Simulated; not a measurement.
# K2Er2S4, PBE: a self-consistent calculation at fixed positions

Program: an electronic-structure code (development build), plane waves with its own PAW datasets. The cell is a known structure type with other elements put in, at an estimated volume. It was generated, and needn't be a real material.

## Input

Lengths are in Å, energies in eV and positions fractional. Keys for the starting density, mixing and convergence are left out.

```yaml
crystal:
  lattice:
    - [1.99347396, 1.15092954, 7.14409418]
    - [-1.99347396, 3.45278962, 0.0]
    - [1.99347396, 5.75464969, -7.14409418]
  atoms:
    - { symbol: K, position: [0.0, 0.0, 0.0] }
    - { symbol: K, position: [0.5, 0.0, 0.5] }
    - { symbol: Er, position: [0.0, 0.5, 0.5] }
    - { symbol: Er, position: [0.5, 0.5, 0.0] }
    - { symbol: S, position: [0.4832, 0.2416, 0.7584] }
    - { symbol: S, position: [0.9832, 0.2416, 0.2584] }
    - { symbol: S, position: [0.0168, 0.7584, 0.7416] }
    - { symbol: S, position: [0.5168, 0.7584, 0.2416] }
kpoints:
  mp_grid: { grid: [3, 5, 3], shift: [0.0, 0.0, 0.0] }
magnetization:
  spin_polarized: true
scf:
  occupations: { method: fermi_dirac }
hamiltonian:
  pseudopotentials: { kind: paw }
  xc: pbe
basis:
  ecutwfc: 420
```

## Result

- Free energy: -30872.1136 eV per cell, -3859.0142 eV per atom (its zero depends on the PAW datasets)
- Energy extrapolated to zero smearing: -30872.0616 eV per cell
- Valence electrons: 86
- k-points at the start of the run: 23 (the crystal's symmetry wasn't imposed)
- Spin: collinear
- Total spin moment of the cell: about 0.0 μB

Electrons near each atom are the smooth valence density's integral over a sphere (radii in Å: K 1.40, Er 1.40, S 1.32). The spheres may overlap, only waves up to 11 Å⁻¹ are summed, and the values aren't ionic charges. The spin moments are the program's own, from other spheres that don't overlap.

| Atom | Electrons | Spin moment, μB |
|---|---|---|
| K 1 | 7.91 | 0.00 |
| K 2 | 7.91 | 0.00 |
| Er 3 | 19.79 | -2.77 |
| Er 4 | 19.79 | 2.77 |
| S 5 | 5.36 | 0.02 |
| S 6 | 5.36 | -0.02 |
| S 7 | 5.36 | -0.02 |
| S 8 | 5.36 | 0.02 |

Long-wave Fourier components of the smooth valence density, as its integral over the cell times exp(-iG·r), in electrons:

| h k l | d, Å | Re | Im |
|---|---|---|---|
| 1 0 -1 | 7.144 | -27.5 | 0.00 |
| 2 0 -2 | 3.572 | 30.2 | 0.00 |
| 0 1 0 | 3.409 | -19.0 | 0.00 |
| 1 0 1 | 3.409 | -19.0 | 0.00 |
| 0 1 2 | 3.409 | -19.0 | 0.00 |
| 1 -1 -1 | 3.286 | 29.0 | 0.00 |
| 0 0 2 | 3.286 | 29.0 | 0.00 |
| 1 1 1 | 3.286 | 29.0 | 0.00 |
| 1 1 -1 | 2.902 | 47.9 | 0.00 |
| 2 0 0 | 2.902 | 47.9 | 0.00 |
| 1 -1 -3 | 2.902 | 47.9 | 0.00 |
| 2 -1 -2 | 2.689 | -15.3 | 0.00 |
| 1 0 -3 | 2.689 | -15.4 | 0.00 |
| 2 1 0 | 2.689 | -15.4 | 0.00 |

This state isn't known to be the ground state. An open f shell has many self-consistent states, and a run often ends in a higher one.
